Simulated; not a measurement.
# Ni8Si4, r2SCAN: a self-consistent calculation at fixed positions

Program: an electronic-structure code (development build), plane waves with its own PAW datasets. The cell is a slab in vacuum. It was generated, and needn't be a real material.

## Input

Lengths are in Å, energies in eV and positions fractional. Keys for the starting density, mixing and convergence are left out.

```yaml
crystal:
  lattice:
    - [4.682387, 0.0, 0.0]
    - [-1.12288, -4.463032, 0.0]
    - [0.0, 0.0, 22.79581839]
  atoms:
    - { symbol: Ni, position: [0.51567, 0.788382, 0.44855295] }
    - { symbol: Ni, position: [0.132525, 0.160906, 0.6105467] }
    - { symbol: Ni, position: [0.44144, 0.241294, 0.37287541] }
    - { symbol: Ni, position: [0.029072, 0.640654, 0.53328634] }
    - { symbol: Ni, position: [0.04543, 0.623794, 0.3938631] }
    - { symbol: Ni, position: [0.655482, 0.054446, 0.56454772] }
    - { symbol: Ni, position: [0.134318, 0.182924, 0.46174651] }
    - { symbol: Ni, position: [0.780332, 0.523901, 0.6271246] }
    - { symbol: Si, position: [0.897225, 0.1019, 0.3881199] }
    - { symbol: Si, position: [0.489222, 0.493911, 0.54390892] }
    - { symbol: Si, position: [0.710206, 0.301622, 0.45604939] }
    - { symbol: Si, position: [0.258468, 0.722187, 0.61902911] }
kpoints:
  mp_grid: { grid: [4, 4, 1], shift: [0.0, 0.0, 0.0] }
magnetization:
  spin_polarized: false
scf:
  occupations: { method: fermi_dirac }
  lower_state_search: "off"
hamiltonian:
  pseudopotentials: { kind: paw }
  xc: r2scan
efield:
  axis: 3
  dipole_correction: true
basis:
  ecutwfc: 500
```

## Result

- Free energy: -49314.6120 eV per cell, -4109.5510 eV per atom (its zero depends on the PAW datasets)
- Energy extrapolated to zero smearing: -49314.4779 eV per cell
- Valence electrons: 160
- k-points at the start of the run: 10
- Spin: not polarised

Electrons near each atom are the smooth valence density's integral over a sphere (radii in Å: Ni 1.38, Si 1.40). The spheres may overlap, only waves up to 11 Å⁻¹ are summed, and the values aren't ionic charges.

| Atom | Electrons |
|---|---|
| Ni 1 | 17.60 |
| Ni 2 | 17.58 |
| Ni 3 | 17.53 |
| Ni 4 | 17.73 |
| Ni 5 | 17.58 |
| Ni 6 | 17.61 |
| Ni 7 | 18.01 |
| Ni 8 | 17.64 |
| Si 9 | 4.16 |
| Si 10 | 3.74 |
| Si 11 | 4.14 |
| Si 12 | 3.72 |

Long-wave Fourier components of the smooth valence density, as its integral over the cell times exp(-iG·r), in electrons:

| h k l | d, Å | Re | Im |
|---|---|---|---|
| 0 0 1 | 22.796 | -135 | 1.35 |
| 0 0 2 | 11.398 | 71.3 | -1.40 |
| 0 0 3 | 7.599 | -2.37 | -0.23 |
| 0 0 4 | 5.699 | -41.9 | 2.86 |
| 0 0 5 | 4.559 | 48.7 | -5.27 |
| 1 0 0 | 4.541 | 14.5 | -5.15 |
| 0 1 0 | 4.463 | -3.94 | -9.14 |
| 1 0 1 | 4.453 | -27.0 | 15.6 |
| 1 0 -1 | 4.453 | 1.27 | -5.58 |
| 0 1 1 | 4.380 | 1.23 | 4.60 |
| 0 1 -1 | 4.380 | 0.02 | 4.95 |
| 1 0 2 | 4.218 | 30.3 | -19.5 |
| 1 0 -2 | 4.218 | -13.3 | 10.6 |
| 0 1 2 | 4.156 | 3.87 | 4.09 |

This state isn't known to be the ground state.
